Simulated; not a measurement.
# SbTe, a composed functional: a self-consistent calculation at fixed positions

Program: an electronic-structure code (development build), plane waves with its own PAW datasets. The cell is a known structure type with other elements put in, then strained and with its atoms displaced. It was generated, and needn't be a real material.

## Input

Lengths are in Å, energies in eV and positions fractional. Keys for the starting density, mixing and convergence are left out.

```yaml
crystal:
  lattice:
    - [0.022249, 3.272957, 3.311507]
    - [3.202815, 0.138392, 3.195363]
    - [3.236574, 3.190573, 0.104633]
  atoms:
    - { symbol: Sb, position: [0.037727, 0.994267, 0.9642] }
    - { symbol: Te, position: [0.40322, 0.530649, 0.422535] }
kpoints:
  mp_grid: { grid: [5, 5, 5], shift: [0.0, 0.5, 0.5] }
magnetization:
  spin_polarized: false
scf:
  occupations: { method: fermi_dirac, width: 0.0597 }
  lower_state_search: "off"
hamiltonian:
  pseudopotentials: { kind: paw }
  xc: { exchange: { slater: 0.78, pbe: 0.22 }, correlation: pbe }
basis:
  ecutwfc: 420
```

## Result

- Free energy: -13137.2107 eV per cell, -6568.6054 eV per atom (its zero depends on the PAW datasets)
- Energy extrapolated to zero smearing: -13137.2025 eV per cell
- Valence electrons: 31
- k-points at the start of the run: 63
- Spin: not polarised

Electrons near each atom are the smooth valence density's integral over a sphere (radii in Å: Sb 1.40, Te 1.40). The spheres may overlap, only waves up to 11 Å⁻¹ are summed, and the values aren't ionic charges.

| Atom | Electrons |
|---|---|
| Sb 1 | 13.04 |
| Te 2 | 14.08 |

Long-wave Fourier components of the smooth valence density, as the integral over the cell of the density times exp(-iG·r), in electrons:

| h k l | d, Å | Re | Im |
|---|---|---|---|
| 1 1 1 | 3.786 | 3.53 | -8.44 |
| 1 0 0 | 3.751 | 1.01 | -8.72 |
| 0 0 1 | 3.622 | 0.34 | -2.79 |
| 0 1 0 | 3.571 | -0.46 | 2.41 |
| 0 1 1 | 3.208 | 18.3 | 5.24 |
| 1 1 0 | 3.195 | 18.1 | 2.13 |
| 1 0 1 | 3.156 | 13.7 | 8.59 |
| 2 1 1 | 2.328 | 7.20 | 5.74 |
| 1 1 2 | 2.270 | 7.81 | 8.57 |
| 1 0 -1 | 2.269 | 13.0 | -2.16 |
| 1 2 1 | 2.259 | 12.0 | 4.95 |
| 1 -1 0 | 2.230 | 11.2 | 3.15 |
| 0 1 -1 | 2.171 | 11.5 | -5.41 |
| 2 2 1 | 1.964 | 4.20 | -6.68 |

This state isn't known to be the ground state.
